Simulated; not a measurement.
# CrF6Mg, revPBE +U: a self-consistent calculation at fixed positions

Program: an electronic-structure code (development build), plane waves with its own PAW datasets. The cell is disordered. It was generated, and needn't be a real material.

## Input

Lengths are in Å, energies in eV and positions fractional. Keys for the starting density, mixing and convergence are left out.

```yaml
crystal:
  lattice:
    - [4.941757, 1.282019, -0.537816]
    - [0.561078, 4.52197, 0.35129]
    - [-0.029986, 0.266003, 4.585366]
  atoms:
    - { symbol: Cr, position: [0.869562, 0.726619, 0.808208] }
    - { symbol: F, position: [0.507682, 0.491411, 0.723794] }
    - { symbol: F, position: [0.419256, 0.253375, 0.047533] }
    - { symbol: F, position: [0.65672, 0.835068, 0.27227] }
    - { symbol: F, position: [0.396345, 0.789884, 0.978403] }
    - { symbol: F, position: [0.56069, 0.215193, 0.446676] }
    - { symbol: F, position: [0.253899, 0.289414, 0.658413] }
    - { symbol: Mg, position: [0.029799, 0.093635, 0.268751] }
kpoints:
  mp_grid: { grid: [4, 4, 4], shift: [0.0, 0.0, 0.5] }
magnetization:
  spin_polarized: false
scf:
  occupations: { method: fermi_dirac }
  lower_state_search: "off"
hamiltonian:
  pseudopotentials: { kind: paw }
  xc: revpbe
  hubbard:
    projectors: all-electron-ortho-atomic
    sites: [{ species: Cr, l: d, u_eff: 1.07 }]
basis:
  ecutwfc: 420
```

## Result

- Free energy: -10147.2640 eV per cell, -1268.4080 eV per atom (its zero depends on the PAW datasets)
- Energy extrapolated to zero smearing: -10147.1918 eV per cell
- Valence electrons: 66
- k-points at the start of the run: 32
- Spin: not polarised

Electrons near each atom are the smooth valence density's integral over a sphere (radii in Å: Cr 1.40, F 0.96, Mg 1.40). The spheres may overlap, only waves up to 11 Å⁻¹ are summed, and the values aren't ionic charges.

| Atom | Electrons |
|---|---|
| Cr 1 | 12.48 |
| F 2 | 6.55 |
| F 3 | 6.58 |
| F 4 | 6.62 |
| F 5 | 6.59 |
| F 6 | 6.56 |
| F 7 | 6.62 |
| Mg 8 | 8.46 |

Eigenvalues of the Hubbard occupation matrices (for one spin):

- Cr 1 3d: 0.13 0.14 0.18 0.91 0.96

Long-wave Fourier components of the smooth valence density, as its integral over the cell times exp(-iG·r), in electrons:

| h k l | d, Å | Re | Im |
|---|---|---|---|
| 1 0 0 | 4.737 | -10.7 | 1.52 |
| 0 0 1 | 4.497 | 4.03 | 4.67 |
| 0 1 0 | 4.199 | 3.12 | -0.71 |
| 1 1 0 | 3.966 | -8.63 | 7.61 |
| 1 0 -1 | 3.548 | -2.88 | -2.39 |
| 0 1 1 | 3.389 | -7.30 | -5.51 |
| 1 1 1 | 3.035 | -9.03 | -8.78 |
| 1 0 1 | 3.034 | 0.26 | -3.72 |
| 1 1 -1 | 2.917 | 5.61 | 1.38 |
| 0 1 -1 | 2.825 | 7.07 | 26.4 |
| 1 -1 0 | 2.682 | 19.6 | -4.27 |
| 1 -1 -1 | 2.542 | -11.0 | -6.17 |
| 2 1 0 | 2.503 | -7.64 | -10.3 |
| 2 0 0 | 2.368 | 10.2 | 6.35 |

This state isn't known to be the ground state.
